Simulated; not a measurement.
# Ti, LDA with spin-orbit coupling: a self-consistent calculation at fixed positions

Program: an electronic-structure code (development build), plane waves with its own PAW datasets. The cell is a known structure type with other elements put in, at an estimated volume. It was generated, and needn't be a real material.

## Input

Lengths are in Å, energies in eV and positions fractional. Keys for the starting density, mixing and convergence are left out.

```yaml
crystal:
  lattice:
    - [0.0, 1.819149, 1.819149]
    - [1.819149, 0.0, 1.819149]
    - [1.819149, 1.819149, 0.0]
  atoms:
    - { symbol: Ti, position: [0.0, 0.0, 0.0], spin: 1, spin_axis: [0.70711, 0.70711, 0.0] }
kpoints:
  mp_grid: { grid: [8, 8, 8], shift: [0.0, 0.0, 0.0] }
magnetization:
  noncollinear: true
  spin_orbit: true
scf:
  occupations: { method: cold, width: 0.0293 }
hamiltonian:
  pseudopotentials: { kind: paw_fr }
  xc: lda
basis:
  ecutwfc: 420
```

## Result

- Free energy: -2449.7502 eV per cell, -2449.7502 eV per atom (its zero depends on the PAW datasets)
- Energy extrapolated to zero smearing: -2449.7500 eV per cell
- Valence electrons: 12
- k-points at the start of the run: 95
- Spin: spinor wavefunctions
- Total spin moment of the cell: about (0.0, 0.0, 0.0) μB

Electrons near each atom are the smooth valence density's integral over a sphere (radii in Å: Ti 1.40). The spheres may overlap, only waves up to 11 Å⁻¹ are summed, and the values aren't ionic charges. The spin moments are the program's own, under a smooth weight round each atom that overlaps its neighbours', so an atom can show some of a neighbour's spin and they needn't add up to the total.

| Atom | Electrons | Spin moment (x, y, z), μB |
|---|---|---|
| Ti 1 | 11.86 | 0.04, 0.04, 0.00 |

Long-wave Fourier components of the smooth valence density, as its integral over the cell times exp(-iG·r), in electrons:

| h k l | d, Å | Re | Im |
|---|---|---|---|
| 0 0 1 | 2.101 | 5.14 | 0.00 |
| 0 1 0 | 2.101 | 5.14 | 0.00 |
| 1 0 0 | 2.101 | 5.14 | 0.00 |
| 1 1 1 | 2.101 | 5.14 | 0.00 |
| 0 1 1 | 1.819 | 4.24 | 0.00 |
| 1 0 1 | 1.819 | 4.24 | 0.00 |
| 1 1 0 | 1.819 | 4.24 | 0.00 |
| 0 1 -1 | 1.286 | 2.05 | 0.00 |
| 1 0 -1 | 1.286 | 2.05 | 0.00 |
| 1 1 2 | 1.286 | 2.05 | 0.00 |
| 1 2 1 | 1.286 | 2.05 | 0.00 |
| 1 -1 0 | 1.286 | 2.05 | 0.00 |
| 2 1 1 | 1.286 | 2.05 | 0.00 |
| 0 1 2 | 1.097 | 1.10 | 0.00 |

This state isn't known to be the ground state.
